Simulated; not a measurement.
# Ba3Bi2Cl2O5, PBE: a self-consistent calculation at fixed positions

Program: an electronic-structure code (development build), plane waves with its own PAW datasets. The cell is a known structure type with other elements put in, at an estimated volume. It was generated, and needn't be a real material.

## Input

Lengths are in Å, energies in eV and positions fractional. Keys for the starting density, mixing and convergence are left out.

```yaml
crystal:
  lattice:
    - [0.0, 4.255173, 0.0]
    - [4.255173, 0.0, 0.0]
    - [2.127586, 2.127586, -12.521212]
  atoms:
    - { symbol: Ba, position: [0.5, 0.5, 0.0] }
    - { symbol: Ba, position: [0.3386, 0.3386, 0.3228] }
    - { symbol: Ba, position: [0.6614, 0.6614, 0.6772] }
    - { symbol: Bi, position: [0.0822, 0.0822, 0.8356] }
    - { symbol: Bi, position: [0.9178, 0.9178, 0.1644] }
    - { symbol: Cl, position: [0.2053, 0.2053, 0.5894] }
    - { symbol: Cl, position: [0.7947, 0.7947, 0.4106] }
    - { symbol: O, position: [0.594, 0.094, 0.812] }
    - { symbol: O, position: [0.094, 0.594, 0.812] }
    - { symbol: O, position: [0.406, 0.906, 0.188] }
    - { symbol: O, position: [0.906, 0.406, 0.188] }
    - { symbol: O, position: [0.0, 0.0, 0.0] }
kpoints:
  mp_grid: { grid: [4, 4, 2], shift: [0.5, 0.5, 0.0] }
magnetization:
  spin_polarized: false
scf:
  occupations: { method: cold, width: 0.0102 }
  lower_state_search: "off"
hamiltonian:
  pseudopotentials: { kind: paw }
  xc: pbe
basis:
  ecutwfc: 420
```

## Result

- Free energy: -47647.1462 eV per cell, -3970.5955 eV per atom (its zero depends on the PAW datasets)
- Energy extrapolated to zero smearing: -47647.1462 eV per cell
- Valence electrons: 104
- k-points at the start of the run: 12
- Spin: not polarised

Electrons near each atom are the smooth valence density's integral over a sphere (radii in Å: Ba 1.40, Bi 1.40, Cl 1.28, O 0.95). The spheres may overlap, only waves up to 11 Å⁻¹ are summed, and the values aren't ionic charges.

| Atom | Electrons |
|---|---|
| Ba 1 | 7.34 |
| Ba 2 | 7.41 |
| Ba 3 | 7.41 |
| Bi 4 | 13.24 |
| Bi 5 | 13.24 |
| Cl 6 | 6.26 |
| Cl 7 | 6.26 |
| O 8 | 5.72 |
| O 9 | 5.72 |
| O 10 | 5.72 |
| O 11 | 5.72 |
| O 12 | 5.75 |

Long-wave Fourier components of the smooth valence density, as its integral over the cell times exp(-iG·r), in electrons:

| h k l | d, Å | Re | Im |
|---|---|---|---|
| 0 0 1 | 12.521 | 19.2 | 0.00 |
| 0 0 2 | 6.261 | -19.1 | 0.00 |
| 0 1 0 | 4.195 | 14.8 | 0.00 |
| 1 0 0 | 4.195 | 14.8 | 0.00 |
| 0 1 1 | 4.195 | 14.8 | 0.00 |
| 1 0 1 | 4.195 | 14.8 | 0.00 |
| 0 0 3 | 4.174 | -17.8 | 0.00 |
| 0 1 -1 | 3.791 | 3.50 | 0.00 |
| 1 0 -1 | 3.791 | 3.50 | 0.00 |
| 0 1 2 | 3.791 | 3.50 | 0.00 |
| 1 0 2 | 3.791 | 3.50 | 0.00 |
| 0 1 -2 | 3.243 | -8.59 | 0.00 |
| 1 0 -2 | 3.243 | -8.59 | 0.00 |
| 0 1 3 | 3.243 | -8.59 | 0.00 |

This state isn't known to be the ground state.
